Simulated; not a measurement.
# La3Ga3O3, r2SCAN: a self-consistent calculation at fixed positions

Program: an electronic-structure code (development build), plane waves with its own PAW datasets. The cell is a known structure type with other elements put in, at an estimated volume. It was generated, and needn't be a real material.

## Input

Lengths are in Å, energies in eV and positions fractional. Keys for the starting density, mixing and convergence are left out.

```yaml
crystal:
  lattice:
    - [3.597572, 6.231174, 0.0]
    - [-3.597572, 6.231174, 0.0]
    - [0.0, 0.0, 4.359032]
  atoms:
    - { symbol: La, position: [0.4232, 0.5768, 0.0] }
    - { symbol: La, position: [0.5768, 0.0, 0.0] }
    - { symbol: La, position: [0.0, 0.4232, 0.0] }
    - { symbol: Ga, position: [0.0, 0.0, 0.0] }
    - { symbol: Ga, position: [0.3333, 0.3334, 0.5] }
    - { symbol: Ga, position: [0.6667, 0.6666, 0.5] }
    - { symbol: O, position: [0.7567, 0.2433, 0.5] }
    - { symbol: O, position: [0.2433, 0.0, 0.5] }
    - { symbol: O, position: [0.0, 0.7567, 0.5] }
kpoints:
  mp_grid: { grid: [3, 3, 4], shift: [0.0, 0.0, 0.5] }
magnetization:
  spin_polarized: false
scf:
  occupations: { method: fermi_dirac }
  lower_state_search: "off"
hamiltonian:
  pseudopotentials: { kind: paw }
  xc: r2scan
basis:
  ecutwfc: 500
```

## Result

- Free energy: -31867.2497 eV per cell, -3540.8055 eV per atom (its zero depends on the PAW datasets)
- Energy extrapolated to zero smearing: -31867.1637 eV per cell
- Valence electrons: 90
- k-points at the start of the run: 8
- Spin: not polarised

Electrons near each atom are the smooth valence density's integral over a sphere (radii in Å: La 1.40, Ga 1.40, O 0.95). The spheres may overlap, only waves up to 11 Å⁻¹ are summed, and the values aren't ionic charges.

| Atom | Electrons |
|---|---|
| La 1 | 8.21 |
| La 2 | 8.21 |
| La 3 | 8.21 |
| Ga 4 | 11.69 |
| Ga 5 | 12.01 |
| Ga 6 | 12.01 |
| O 7 | 5.36 |
| O 8 | 5.36 |
| O 9 | 5.36 |

Long-wave Fourier components of the smooth valence density, as its integral over the cell times exp(-iG·r), in electrons:

| h k l | d, Å | Re | Im |
|---|---|---|---|
| 0 1 0 | 6.231 | -0.29 | 0.00 |
| 1 0 0 | 6.231 | -0.28 | 0.00 |
| 1 1 0 | 6.231 | -0.28 | 0.00 |
| 0 0 1 | 4.359 | -7.52 | 0.00 |
| 1 2 0 | 3.598 | 19.4 | -0.51 |
| 1 -1 0 | 3.598 | 19.4 | -0.51 |
| 2 1 0 | 3.598 | 19.4 | 0.51 |
| 0 1 1 | 3.572 | 10.3 | 0.00 |
| 0 1 -1 | 3.572 | 10.3 | 0.00 |
| 1 0 1 | 3.572 | 10.3 | 0.00 |
| 1 0 -1 | 3.572 | 10.3 | 0.00 |
| 1 1 1 | 3.572 | 10.3 | 0.00 |
| 1 1 -1 | 3.572 | 10.3 | 0.00 |
| 0 2 0 | 3.116 | 4.22 | 0.00 |

This state isn't known to be the ground state.
